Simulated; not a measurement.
# K3CoF6, PBE +U: a self-consistent calculation at fixed positions

Program: an electronic-structure code (development build), plane waves with its own PAW datasets. The cell is a known structure type with other elements put in, at an estimated volume. It was generated, and needn't be a real material.

## Input

Lengths are in Å, energies in eV and positions fractional. Keys for the starting density, mixing and convergence are left out.

```yaml
crystal:
  lattice:
    - [0.0, 4.413177, 4.413177]
    - [4.413177, 0.0, 4.413177]
    - [4.413177, 4.413177, 0.0]
  atoms:
    - { symbol: K, position: [0.75, 0.75, 0.75] }
    - { symbol: K, position: [0.25, 0.25, 0.25] }
    - { symbol: K, position: [0.0, 0.0, 0.0] }
    - { symbol: Co, position: [0.5, 0.5, 0.5] }
    - { symbol: F, position: [0.2965, 0.7035, 0.7035] }
    - { symbol: F, position: [0.7035, 0.2965, 0.7035] }
    - { symbol: F, position: [0.7035, 0.2965, 0.2965] }
    - { symbol: F, position: [0.2965, 0.7035, 0.2965] }
    - { symbol: F, position: [0.7035, 0.7035, 0.2965] }
    - { symbol: F, position: [0.2965, 0.2965, 0.7035] }
kpoints:
  mp_grid: { grid: [4, 4, 4], shift: [0.0, 0.0, 0.0] }
magnetization:
  spin_polarized: true
scf:
  occupations: { method: fermi_dirac, width: 0.0578 }
hamiltonian:
  pseudopotentials: { kind: paw }
  xc: pbe
  hubbard:
    projectors: all-electron-ortho-atomic
    sites: [{ species: Co, l: d, u_eff: 4.1 }]
    double_counting: amf
basis:
  ecutwfc: 420
```

## Result

- Free energy: -14599.7182 eV per cell, -1459.9718 eV per atom (its zero depends on the PAW datasets)
- Energy extrapolated to zero smearing: -14599.7182 eV per cell
- Valence electrons: 86
- k-points at the start of the run: 8
- Spin: collinear, with every site's spin moment under 0.01 μB

Electrons near each atom are the smooth valence density's integral over a sphere (radii in Å: K 1.40, Co 1.39, F 0.96). The spheres may overlap, only waves up to 11 Å⁻¹ are summed, and the values aren't ionic charges.

| Atom | Electrons |
|---|---|
| K 1 | 7.77 |
| K 2 | 7.77 |
| K 3 | 7.89 |
| Co 4 | 18.84 |
| F 5 | 6.74 |
| F 6 | 6.74 |
| F 7 | 6.74 |
| F 8 | 6.74 |
| F 9 | 6.74 |
| F 10 | 6.74 |

Eigenvalues of the Hubbard occupation matrices (spin up; spin down):

- Co 4 3d: 0.27 0.27 1.00 1.00 1.00; 0.27 0.27 1.00 1.00 1.00

Long-wave Fourier components of the smooth valence density, as its integral over the cell times exp(-iG·r), in electrons:

| h k l | d, Å | Re | Im |
|---|---|---|---|
| 0 0 1 | 5.096 | -19.1 | 0.00 |
| 0 1 0 | 5.096 | -19.1 | 0.00 |
| 1 0 0 | 5.096 | -19.1 | 0.00 |
| 1 1 1 | 5.096 | -19.1 | 0.00 |
| 0 1 1 | 4.413 | 22.6 | 0.00 |
| 1 0 1 | 4.413 | 22.6 | 0.00 |
| 1 1 0 | 4.413 | 22.6 | 0.00 |
| 0 1 -1 | 3.121 | 20.6 | 0.00 |
| 1 0 -1 | 3.121 | 20.6 | 0.00 |
| 1 1 2 | 3.121 | 20.6 | 0.00 |
| 1 2 1 | 3.121 | 20.6 | 0.00 |
| 1 -1 0 | 3.121 | 20.6 | 0.00 |
| 2 1 1 | 3.121 | 20.6 | 0.00 |
| 0 1 2 | 2.661 | -5.04 | 0.00 |

This state isn't known to be the ground state.
